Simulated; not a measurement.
# Ni2Sb2Dy2, a composed functional +U: a self-consistent calculation at fixed positions

Program: an electronic-structure code (development build), plane waves with its own PAW datasets. The cell is strained, with displaced atoms. It was generated, and needn't be a real material.

## Input

Lengths are in Å, energies in eV and positions fractional. Keys for the starting density, mixing and convergence are left out.

```yaml
crystal:
  lattice:
    - [-3.232165, -0.033307, 3.18343]
    - [3.290023, -0.028256, 3.241288]
    - [0.005051, 6.442473, -0.061563]
  atoms:
    - { symbol: Ni, position: [0.991169, 0.499056, 0.261858] }
    - { symbol: Ni, position: [0.524741, 0.044542, 0.750325] }
    - { symbol: Sb, position: [0.012397, 0.998034, 0.020279] }
    - { symbol: Sb, position: [0.513721, 0.476013, 0.511896] }
    - { symbol: Dy, position: [0.044735, 0.020553, 0.490163] }
    - { symbol: Dy, position: [0.514126, 0.475219, 0.008211] }
kpoints:
  mp_grid: { grid: [4, 4, 3], shift: [0.0, 0.0, 0.0] }
magnetization:
  spin_polarized: false
scf:
  occupations: { method: fermi_dirac }
hamiltonian:
  pseudopotentials: { kind: paw }
  xc:
    exchange: { pbe: { weight: 1.0, kappa: 0.722, mu: 0.1637 } }
    correlation: pbe
  hubbard:
    projectors: atomic
    sites:
      - { species: Dy, l: f, u_eff: 2.42 }
      - { species: Ni, l: d, u_eff: 6.72 }
basis:
  ecutwfc: 420
```

## Result

- Free energy: -45558.1538 eV per cell, -7593.0256 eV per atom (its zero depends on the PAW datasets)
- Energy extrapolated to zero smearing: -45558.0057 eV per cell
- Valence electrons: 106
- k-points at the start of the run: 26
- Spin: not polarised

Electrons near each atom are the smooth valence density's integral over a sphere (radii in Å: Ni 1.38, Sb 1.40, Dy 1.40). The spheres may overlap, only waves up to 11 Å⁻¹ are summed, and the values aren't ionic charges.

| Atom | Electrons |
|---|---|
| Ni 1 | 17.77 |
| Ni 2 | 17.76 |
| Sb 3 | 13.16 |
| Sb 4 | 13.22 |
| Dy 5 | 17.94 |
| Dy 6 | 17.94 |

Eigenvalues of the Hubbard occupation matrices (for one spin):

- Ni 1 3d: 0.93 0.93 0.94 0.94 0.95
- Ni 2 3d: 0.93 0.93 0.94 0.94 0.95
- Dy 5 4f: 0.01 0.01 0.81 0.98 0.99 0.99 1.00
- Dy 6 4f: 0.01 0.02 0.81 0.99 0.99 0.99 1.00

Long-wave Fourier components of the smooth valence density, as its integral over the cell times exp(-iG·r), in electrons:

| h k l | d, Å | Re | Im |
|---|---|---|---|
| 0 0 1 | 6.442 | -1.29 | -2.65 |
| 0 1 0 | 4.618 | -0.43 | -10.7 |
| 1 0 0 | 4.536 | -0.37 | 0.45 |
| 0 1 -1 | 3.775 | -10.8 | -26.0 |
| 1 0 -1 | 3.735 | -6.93 | 35.6 |
| 0 1 1 | 3.731 | -2.83 | 28.5 |
| 1 0 1 | 3.683 | -10.5 | -28.4 |
| 1 -1 0 | 3.261 | 16.5 | -10.8 |
| 0 0 2 | 3.221 | 16.5 | -1.34 |
| 1 1 0 | 3.212 | 17.0 | 0.71 |
| 1 -1 -1 | 2.911 | 0.08 | 1.97 |
| 1 -1 1 | 2.907 | 1.76 | -1.65 |
| 1 1 -1 | 2.896 | 8.88 | 5.28 |
| 1 1 1 | 2.852 | -4.95 | 4.05 |

This state isn't known to be the ground state.
